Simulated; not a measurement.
# Ta3C3, r2SCAN: a self-consistent calculation at fixed positions

Program: an electronic-structure code (development build), plane waves with its own PAW datasets. The cell is a slab in vacuum. It was generated, and needn't be a real material.

## Input

Lengths are in Å, energies in eV and positions fractional. Keys for the starting density, mixing and convergence are left out.

```yaml
crystal:
  lattice:
    - [3.172432, 0.0, 0.0]
    - [-1.63486, 2.813647, 0.0]
    - [0.0, 0.0, 22.90751604]
  atoms:
    - { symbol: Ta, position: [0.233697, 0.730916, 0.42662375] }
    - { symbol: Ta, position: [0.605411, 0.435786, 0.53383417] }
    - { symbol: Ta, position: [0.983355, 0.050585, 0.62894275] }
    - { symbol: C, position: [0.583023, 0.448436, 0.37105725] }
    - { symbol: C, position: [0.948721, 0.066612, 0.47459616] }
    - { symbol: C, position: [0.27229, 0.747537, 0.58041604] }
kpoints:
  mp_grid: { grid: [7, 6, 1], shift: [0.0, 0.5, 0.0] }
magnetization:
  spin_polarized: false
scf:
  occupations: { method: fermi_dirac, width: 0.0663 }
  lower_state_search: "off"
hamiltonian:
  pseudopotentials: { kind: paw }
  xc: r2scan
efield:
  axis: 3
  dipole_correction: true
basis:
  ecutwfc: 500
```

## Result

- Free energy: -30585.5468 eV per cell, -5097.5911 eV per atom (its zero depends on the PAW datasets)
- Energy extrapolated to zero smearing: -30585.5223 eV per cell
- Valence electrons: 51
- k-points at the start of the run: 21
- Spin: not polarised

Electrons near each atom are the smooth valence density's integral over a sphere (radii in Å: Ta 1.40, C 1.06). The spheres may overlap, only waves up to 11 Å⁻¹ are summed, and the values aren't ionic charges.

| Atom | Electrons |
|---|---|
| Ta 1 | 11.63 |
| Ta 2 | 11.82 |
| Ta 3 | 11.45 |
| C 4 | 3.50 |
| C 5 | 4.13 |
| C 6 | 4.31 |

Long-wave Fourier components of the smooth valence density, as its integral over the cell times exp(-iG·r), in electrons:

| h k l | d, Å | Re | Im |
|---|---|---|---|
| 0 0 1 | 22.907 | -42.9 | 4.68 |
| 0 0 2 | 11.454 | 23.5 | -5.77 |
| 0 0 3 | 7.636 | -3.32 | 2.71 |
| 0 0 4 | 5.727 | -8.55 | 1.75 |
| 0 0 5 | 4.582 | 9.90 | -4.09 |
| 0 0 6 | 3.818 | -4.94 | 2.64 |
| 0 0 7 | 3.272 | -0.13 | 1.62 |
| 0 0 8 | 2.863 | 1.50 | -6.12 |
| 0 1 0 | 2.814 | -0.69 | 2.48 |
| 0 1 1 | 2.793 | 4.33 | 1.83 |
| 0 1 -1 | 2.793 | -1.17 | -6.58 |
| 1 -1 0 | 2.784 | 3.15 | -2.47 |
| 1 -1 1 | 2.764 | -3.42 | 7.40 |
| 1 -1 -1 | 2.764 | -0.37 | -2.08 |

This state isn't known to be the ground state.
